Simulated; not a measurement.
# Ag2LiMg, r2SCAN: a self-consistent calculation at fixed positions

Program: an electronic-structure code (development build), plane waves with its own PAW datasets. The cell is a known structure type with other elements put in, then strained and with its atoms displaced. It was generated, and needn't be a real material.

## Input

Lengths are in Å, energies in eV and positions fractional. Keys for the starting density, mixing and convergence are left out.

```yaml
crystal:
  lattice:
    - [-0.007845, 3.1032, 3.103782]
    - [3.201291, 0.005664, 3.090273]
    - [3.164298, 3.052698, 0.042656]
  atoms:
    - { symbol: Ag, position: [0.278721, 0.275615, 0.201309] }
    - { symbol: Ag, position: [0.754307, 0.737576, 0.754696] }
    - { symbol: Li, position: [0.048855, 0.933285, 0.981988] }
    - { symbol: Mg, position: [0.483655, 0.515918, 0.529134] }
kpoints:
  mp_grid: { grid: [5, 5, 5], shift: [0.0, 0.5, 0.5] }
magnetization:
  spin_polarized: false
scf:
  occupations: { method: methfessel_paxton, width: 0.2914 }
  lower_state_search: "off"
hamiltonian:
  pseudopotentials: { kind: paw }
  xc: r2scan
basis:
  ecutwfc: 500
```

## Result

- Free energy: -17339.4913 eV per cell, -4334.8728 eV per atom (its zero depends on the PAW datasets)
- Energy extrapolated to zero smearing: -17339.4917 eV per cell
- Valence electrons: 51
- k-points at the start of the run: 63
- Spin: not polarised

Electrons near each atom are the smooth valence density's integral over a sphere (radii in Å: Ag 1.40, Li 1.40, Mg 1.40). The spheres may overlap, only waves up to 11 Å⁻¹ are summed, and the values aren't ionic charges.

| Atom | Electrons |
|---|---|
| Ag 1 | 18.24 |
| Ag 2 | 18.23 |
| Li 3 | 3.12 |
| Mg 4 | 9.34 |

Long-wave Fourier components of the smooth valence density, as its integral over the cell times exp(-iG·r), in electrons:

| h k l | d, Å | Re | Im |
|---|---|---|---|
| 1 0 0 | 3.621 | -7.84 | -1.20 |
| 1 1 1 | 3.609 | -4.71 | 1.85 |
| 0 1 0 | 3.598 | -9.13 | 1.77 |
| 0 0 1 | 3.542 | -0.76 | 2.29 |
| 0 1 1 | 3.186 | -17.5 | -3.61 |
| 1 1 0 | 3.075 | -15.8 | 3.91 |
| 1 0 1 | 3.075 | -16.5 | -1.86 |
| 1 -1 0 | 2.229 | 26.2 | -0.98 |
| 1 2 1 | 2.223 | 25.9 | -1.67 |
| 1 0 -1 | 2.202 | 24.9 | -3.31 |
| 1 1 2 | 2.197 | 25.5 | 0.81 |
| 2 1 1 | 2.195 | 26.1 | -2.66 |
| 0 1 -1 | 2.155 | 24.7 | -2.19 |
| 0 2 1 | 1.918 | -3.24 | 3.35 |

This state isn't known to be the ground state.
